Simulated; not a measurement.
# O3CoTb, r2SCAN: a self-consistent calculation at fixed positions

Program: an electronic-structure code (development build), plane waves with its own PAW datasets. The cell is a known structure type with other elements put in, at an estimated volume. It was generated, and needn't be a real material.

## Input

Lengths are in Å, energies in eV and positions fractional. Keys for the starting density, mixing and convergence are left out.

```yaml
crystal:
  lattice:
    - [3.760884, 0.0, 0.0]
    - [0.0, 3.760884, 0.0]
    - [0.0, 0.0, 3.760884]
  atoms:
    - { symbol: O, position: [0.5, 0.5, 0.0] }
    - { symbol: O, position: [0.0, 0.5, 0.5] }
    - { symbol: O, position: [0.5, 0.0, 0.5] }
    - { symbol: Co, position: [0.5, 0.5, 0.5] }
    - { symbol: Tb, position: [0.0, 0.0, 0.0] }
kpoints:
  mp_grid: { grid: [5, 5, 5], shift: [0.5, 0.5, 0.5] }
magnetization:
  spin_polarized: false
scf:
  occupations: { method: fermi_dirac }
  lower_state_search: "off"
hamiltonian:
  pseudopotentials: { kind: paw }
  xc: r2scan
basis:
  ecutwfc: 500
```

## Result

- Free energy: -16792.1319 eV per cell, -3358.4264 eV per atom (its zero depends on the PAW datasets)
- Energy extrapolated to zero smearing: -16792.1142 eV per cell
- Valence electrons: 54
- k-points at the start of the run: 10
- Spin: not polarised

Electrons near each atom are the smooth valence density's integral over a sphere (radii in Å: O 0.95, Co 1.39, Tb 1.40). The spheres may overlap, only waves up to 11 Å⁻¹ are summed, and the values aren't ionic charges.

| Atom | Electrons |
|---|---|
| O 1 | 5.74 |
| O 2 | 5.74 |
| O 3 | 5.74 |
| Co 4 | 18.15 |
| Tb 5 | 16.59 |

Long-wave Fourier components of the smooth valence density, as its integral over the cell times exp(-iG·r), in electrons:

| h k l | d, Å | Re | Im |
|---|---|---|---|
| 0 0 1 | 3.761 | -5.33 | 0.00 |
| 0 1 0 | 3.761 | -5.33 | 0.00 |
| 1 0 0 | 3.761 | -5.33 | 0.00 |
| 0 1 1 | 2.659 | 17.9 | 0.00 |
| 0 1 -1 | 2.659 | 17.9 | 0.00 |
| 1 0 1 | 2.659 | 17.9 | 0.00 |
| 1 0 -1 | 2.659 | 17.9 | 0.00 |
| 1 1 0 | 2.659 | 17.9 | 0.00 |
| 1 -1 0 | 2.659 | 17.9 | 0.00 |
| 1 1 1 | 2.171 | 8.43 | 0.00 |
| 1 1 -1 | 2.171 | 8.43 | 0.00 |
| 1 -1 1 | 2.171 | 8.43 | 0.00 |
| 1 -1 -1 | 2.171 | 8.43 | 0.00 |
| 0 0 2 | 1.880 | 24.3 | 0.00 |

A later search on this cell and these settings reached a state 80 meV per atom lower, so the state above isn't the ground state.
